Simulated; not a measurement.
# NSr2Br, a composed functional: a self-consistent calculation at fixed positions

Program: an electronic-structure code (development build), plane waves with its own PAW datasets. The cell is a crystal's, with a point defect. It was generated, and needn't be a real material.

## Input

Lengths are in Å, energies in eV and positions fractional. Keys for the starting density, mixing and convergence are left out.

```yaml
crystal:
  lattice:
    - [2.006103, 3.440096, -0.035499]
    - [-2.020328, 3.448309, 0.021784]
    - [-0.097873, -2.310319, 7.212543]
  atoms:
    - { symbol: "N", position: [0.510918, 0.524516, 0.486299] }
    - { symbol: Sr, position: [0.964778, 0.982061, 0.968298] }
    - { symbol: Sr, position: [0.199632, 0.189781, 0.647951] }
    - { symbol: Br, position: [0.697886, 0.852875, 0.293382] }
kpoints:
  mp_grid: { grid: [5, 5, 3], shift: [0.0, 0.0, 0.5] }
magnetization:
  spin_polarized: false
scf:
  occupations: { method: fermi_dirac, width: 0.0276 }
  lower_state_search: "off"
hamiltonian:
  pseudopotentials: { kind: paw }
  xc:
    exchange: { pbe: { weight: 1.0, kappa: 1.06, mu: 0.1531 } }
    correlation: { pbe: { weight: 1.0, beta: 0.0416 } }
basis:
  ecutwfc: 420
```

## Result

- Free energy: -10165.3852 eV per cell, -2541.3463 eV per atom (its zero depends on the PAW datasets)
- Energy extrapolated to zero smearing: -10165.3777 eV per cell
- Valence electrons: 32
- k-points at the start of the run: 38
- Spin: not polarised

Electrons near each atom are the smooth valence density's integral over a sphere (radii in Å: N 1.02, Sr 1.40, Br 1.40). The spheres may overlap, only waves up to 11 Å⁻¹ are summed, and the values aren't ionic charges.

| Atom | Electrons |
|---|---|
| N 1 | 4.45 |
| Sr 2 | 8.08 |
| Sr 3 | 8.22 |
| Br 4 | 6.02 |

Long-wave Fourier components of the smooth valence density, as the integral over the cell of the density times exp(-iG·r), in electrons:

| h k l | d, Å | Re | Im |
|---|---|---|---|
| 0 0 1 | 7.206 | -3.25 | 2.15 |
| 0 0 2 | 3.603 | 4.10 | -0.74 |
| 0 1 0 | 3.450 | 5.57 | -0.91 |
| 1 0 0 | 3.411 | 1.82 | -0.30 |
| 1 1 -1 | 3.403 | 1.07 | 3.64 |
| 1 0 -1 | 3.329 | 1.03 | -0.56 |
| 0 1 -1 | 3.292 | 0.58 | 1.41 |
| 1 1 0 | 3.278 | 1.25 | -1.52 |
| 0 1 1 | 2.957 | 11.8 | 2.71 |
| 1 1 -2 | 2.910 | 13.9 | -3.44 |
| 1 0 1 | 2.885 | 12.4 | 5.55 |
| 1 0 -2 | 2.741 | 6.26 | 0.78 |
| 1 1 1 | 2.689 | 5.63 | 3.44 |
| 0 1 -2 | 2.682 | 3.91 | 0.13 |

This state isn't known to be the ground state.
